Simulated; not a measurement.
# O4Pt2, PBE: a self-consistent calculation at fixed positions

Program: an electronic-structure code (development build), plane waves with its own PAW datasets. The cell matches entry 1537411 of the Crystallography Open Database, at 1.006 times its volume per atom.

## Input

Lengths are in Å, energies in eV and positions fractional. Keys for the starting density, mixing and convergence are left out.

```yaml
crystal:
  lattice:
    - [3.105991, 0.0, 0.0]
    - [-1.552995, 2.689868, 0.0]
    - [0.0, 0.0, 8.336078]
  atoms:
    - { symbol: O, position: [0.3333, 0.6667, 0.375] }
    - { symbol: O, position: [0.6666, 0.3333, 0.875] }
    - { symbol: O, position: [0.0, 0.0, 0.625] }
    - { symbol: O, position: [0.0, 0.0, 0.125] }
    - { symbol: Pt, position: [0.3333, 0.6667, 0.0] }
    - { symbol: Pt, position: [0.6666, 0.3333, 0.5] }
kpoints:
  mp_grid: { grid: [7, 7, 2], shift: [0.0, 0.0, 0.5] }
magnetization:
  spin_polarized: false
scf:
  occupations: { method: fermi_dirac, width: 0.093 }
  lower_state_search: "off"
hamiltonian:
  pseudopotentials: { kind: paw }
  xc: pbe
basis:
  ecutwfc: 420
```

## Result

- Free energy: -27308.3522 eV per cell, -4551.3920 eV per atom (its zero depends on the PAW datasets)
- Energy extrapolated to zero smearing: -27308.3522 eV per cell
- Valence electrons: 60
- k-points at the start of the run: 28
- Spin: not polarised

Electrons near each atom are the smooth valence density's integral over a sphere (radii in Å: O 0.95, Pt 1.40). The spheres may overlap, only waves up to 11 Å⁻¹ are summed, and the values aren't ionic charges.

| Atom | Electrons |
|---|---|
| O 1 | 5.59 |
| O 2 | 5.59 |
| O 3 | 5.59 |
| O 4 | 5.59 |
| Pt 5 | 17.24 |
| Pt 6 | 17.24 |

Long-wave Fourier components of the smooth valence density, as the integral over the cell of the density times exp(-iG·r), in electrons:

| h k l | d, Å | Re | Im |
|---|---|---|---|
| 0 0 2 | 4.168 | 26.7 | 0.01 |
| 0 1 0 | 2.690 | -5.56 | 0.00 |
| 1 0 0 | 2.690 | -5.57 | 0.00 |
| 1 -1 0 | 2.690 | -5.57 | 0.00 |
| 0 1 1 | 2.560 | 4.79 | 11.0 |
| 0 1 -1 | 2.560 | -4.79 | 11.0 |
| 1 -1 1 | 2.560 | 4.79 | 11.0 |
| 1 -1 -1 | 2.560 | -4.79 | 11.0 |
| 1 0 1 | 2.560 | -4.79 | -11.0 |
| 1 0 -1 | 2.560 | 4.79 | -11.0 |
| 0 1 2 | 2.260 | -7.78 | -10.3 |
| 0 1 -2 | 2.260 | -7.78 | 10.3 |
| 1 0 2 | 2.260 | -7.78 | -10.3 |
| 1 0 -2 | 2.260 | -7.78 | 10.3 |

This state isn't known to be the ground state.
